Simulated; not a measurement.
# P22Ag5, a composed functional: a self-consistent calculation at fixed positions

Program: an electronic-structure code (development build), plane waves with its own PAW datasets. The cell is a crystal's, with a point defect. It was generated, and needn't be a real material.

## Input

Lengths are in Å, energies in eV and positions fractional. Keys for the starting density, mixing and convergence are left out.

```yaml
crystal:
  lattice:
    - [6.542168, 3.838929, -0.06808]
    - [6.521652, -3.803629, -0.06637]
    - [-0.011747, -3.818985, -11.735007]
  atoms:
    - { symbol: P, position: [0.992282, 0.220235, 0.269082] }
    - { symbol: P, position: [0.499826, 0.233633, 0.763745] }
    - { symbol: P, position: [0.516563, 0.718819, 0.271584] }
    - { symbol: P, position: [0.003884, 0.732133, 0.773135] }
    - { symbol: P, position: [0.522474, 0.954568, 0.135274] }
    - { symbol: P, position: [0.034517, 0.941231, 0.638615] }
    - { symbol: P, position: [0.078628, 0.396886, 0.131654] }
    - { symbol: P, position: [0.583104, 0.379669, 0.637502] }
    - { symbol: Ag, position: [0.2233, 0.702631, 0.513083] }
    - { symbol: P, position: [0.204509, 0.19803, 0.018635] }
    - { symbol: P, position: [0.710036, 0.194482, 0.528686] }
    - { symbol: P, position: [0.787638, 0.193376, 0.129293] }
    - { symbol: P, position: [0.282365, 0.193815, 0.631189] }
    - { symbol: P, position: [0.334446, 0.636745, 0.134131] }
    - { symbol: P, position: [0.820205, 0.65384, 0.624036] }
    - { symbol: Ag, position: [0.793016, 0.418196, 0.397129] }
    - { symbol: Ag, position: [0.301472, 0.424743, 0.900856] }
    - { symbol: Ag, position: [0.994023, 0.999382, 0.998311] }
    - { symbol: Ag, position: [0.501374, 0.996795, 0.494598] }
    - { symbol: P, position: [0.632641, 0.080404, 0.254388] }
    - { symbol: P, position: [0.134359, 0.09207, 0.751563] }
    - { symbol: P, position: [0.340777, 0.378117, 0.254716] }
    - { symbol: P, position: [0.837225, 0.381175, 0.755029] }
    - { symbol: P, position: [0.530423, 0.508722, 0.018079] }
    - { symbol: P, position: [0.038203, 0.504166, 0.530549] }
    - { symbol: P, position: [0.277585, 0.90743, 0.371224] }
    - { symbol: P, position: [0.780952, 0.916105, 0.863559] }
kpoints:
  mp_grid: { grid: [3, 3, 2], shift: [0.0, 0.0, 0.5] }
magnetization:
  spin_polarized: false
scf:
  occupations: { method: cold, width: 0.0266 }
  lower_state_search: "off"
hamiltonian:
  pseudopotentials: { kind: paw }
  xc: { exchange: { slater: 0.3, rpw86: 0.7 }, correlation: pbesol }
total_charge: -1
basis:
  ecutwfc: 420
```

## Result

- Free energy: -54454.5378 eV per cell, -2016.8347 eV per atom (its zero depends on the PAW datasets)
- Energy extrapolated to zero smearing: -54454.5378 eV per cell
- Valence electrons: 206
- k-points at the start of the run: 9
- Spin: not polarised

Electrons near each atom are the smooth valence density's integral over a sphere (radii in Å: P 1.39, Ag 1.40). The spheres may overlap, only waves up to 11 Å⁻¹ are summed, and the values aren't ionic charges.

| Atom | Electrons |
|---|---|
| P 1 | 4.72 |
| P 2 | 4.87 |
| P 3 | 4.76 |
| P 4 | 4.82 |
| P 5 | 4.77 |
| P 6 | 4.83 |
| P 7 | 4.66 |
| P 8 | 5.09 |
| Ag 9 | 18.20 |
| P 10 | 4.69 |
| P 11 | 4.80 |
| P 12 | 4.72 |
| P 13 | 4.82 |
| P 14 | 4.70 |
| P 15 | 4.70 |
| Ag 16 | 18.27 |
| Ag 17 | 18.25 |
| Ag 18 | 18.08 |
| Ag 19 | 18.09 |
| P 20 | 4.69 |
| P 21 | 4.71 |
| P 22 | 4.70 |
| P 23 | 4.60 |
| P 24 | 4.64 |
| P 25 | 4.87 |
| P 26 | 4.68 |
| P 27 | 4.61 |

Long-wave Fourier components of the smooth valence density, as its integral over the cell times exp(-iG·r), in electrons:

| h k l | d, Å | Re | Im |
|---|---|---|---|
| 0 0 1 | 11.735 | -18.2 | 1.51 |
| 1 1 0 | 6.532 | 17.4 | 9.08 |
| 1 0 0 | 6.373 | 1.86 | -15.5 |
| 1 0 -1 | 6.355 | 4.57 | -19.2 |
| 0 1 1 | 6.345 | 2.75 | -17.0 |
| 0 1 0 | 6.329 | 0.81 | -15.4 |
| 0 0 2 | 5.868 | 41.7 | 8.46 |
| 1 1 1 | 5.732 | -13.6 | 17.0 |
| 1 1 -1 | 5.683 | 39.1 | 22.5 |
| 1 0 1 | 5.064 | 29.6 | -2.97 |
| 0 1 2 | 5.048 | 21.5 | -3.75 |
| 1 0 -2 | 5.037 | 5.58 | -14.2 |
| 0 1 -1 | 5.024 | 5.16 | -15.0 |
| 1 1 2 | 4.387 | 14.9 | 6.42 |

This state isn't known to be the ground state.
